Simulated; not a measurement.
# Mn2V4O8, revPBE: a self-consistent calculation at fixed positions

Program: an electronic-structure code (development build), plane waves with its own PAW datasets. The cell is strained, with displaced atoms. It was generated, and needn't be a real material.

## Input

Lengths are in Å, energies in eV and positions fractional. Keys for the starting density, mixing and convergence are left out.

```yaml
crystal:
  lattice:
    - [-0.046591, 4.392143, 4.245256]
    - [4.336781, 0.03071, 4.167954]
    - [4.397216, 4.375276, -0.029725]
  atoms:
    - { symbol: Mn, position: [0.97818, 0.011505, 0.006672] }
    - { symbol: Mn, position: [0.27826, 0.240688, 0.229393] }
    - { symbol: V, position: [0.620033, 0.668527, 0.622287] }
    - { symbol: V, position: [0.129551, 0.639955, 0.635978] }
    - { symbol: V, position: [0.655208, 0.648053, 0.078427] }
    - { symbol: V, position: [0.655173, 0.092294, 0.658149] }
    - { symbol: O, position: [0.349916, 0.407702, 0.38215] }
    - { symbol: O, position: [0.40567, 0.824104, 0.882157] }
    - { symbol: O, position: [0.403353, 0.372472, 0.837551] }
    - { symbol: O, position: [0.854868, 0.399313, 0.887131] }
    - { symbol: O, position: [0.781914, 0.355121, 0.463883] }
    - { symbol: O, position: [0.898508, 0.841409, 0.868988] }
    - { symbol: O, position: [0.389089, 0.835336, 0.361943] }
    - { symbol: O, position: [0.858433, 0.859279, 0.436834] }
kpoints:
  mp_grid: { grid: [4, 4, 4], shift: [0.5, 0.5, 0.0] }
magnetization:
  spin_polarized: false
scf:
  occupations: { method: cold, width: 0.0337 }
  lower_state_search: "off"
hamiltonian:
  pseudopotentials: { kind: paw }
  xc: revpbe
basis:
  ecutwfc: 420
```

## Result

- Free energy: -24015.9023 eV per cell, -1715.4216 eV per atom (its zero depends on the PAW datasets)
- Energy extrapolated to zero smearing: -24015.9021 eV per cell
- Valence electrons: 130
- k-points at the start of the run: 32
- Spin: not polarised

Electrons near each atom are the smooth valence density's integral over a sphere (radii in Å: Mn 1.40, V 1.40, O 0.95). The spheres may overlap, only waves up to 11 Å⁻¹ are summed, and the values aren't ionic charges.

| Atom | Electrons |
|---|---|
| Mn 1 | 14.55 |
| Mn 2 | 14.47 |
| V 3 | 12.90 |
| V 4 | 12.69 |
| V 5 | 12.86 |
| V 6 | 13.33 |
| O 7 | 5.59 |
| O 8 | 5.71 |
| O 9 | 5.69 |
| O 10 | 5.70 |
| O 11 | 5.75 |
| O 12 | 5.83 |
| O 13 | 5.69 |
| O 14 | 5.76 |

Long-wave Fourier components of the smooth valence density, as its integral over the cell times exp(-iG·r), in electrons:

| h k l | d, Å | Re | Im |
|---|---|---|---|
| 1 0 0 | 5.049 | -6.27 | 9.48 |
| 0 0 1 | 5.021 | 0.17 | 10.8 |
| 1 1 1 | 4.975 | -7.06 | -3.87 |
| 0 1 0 | 4.928 | -0.39 | 10.3 |
| 0 1 1 | 4.389 | -4.46 | -3.52 |
| 1 0 1 | 4.368 | -6.17 | 2.83 |
| 1 1 0 | 4.220 | -0.12 | 4.27 |
| 1 1 2 | 3.101 | 20.8 | -4.54 |
| 1 -1 0 | 3.091 | 21.6 | 4.33 |
| 1 0 -1 | 3.081 | 24.6 | -1.00 |
| 2 1 1 | 3.052 | 21.2 | -4.38 |
| 0 1 -1 | 3.018 | 21.3 | -0.46 |
| 1 2 1 | 3.005 | 21.8 | 2.09 |
| 1 -1 -1 | 2.655 | 22.7 | 16.3 |

This state isn't known to be the ground state.
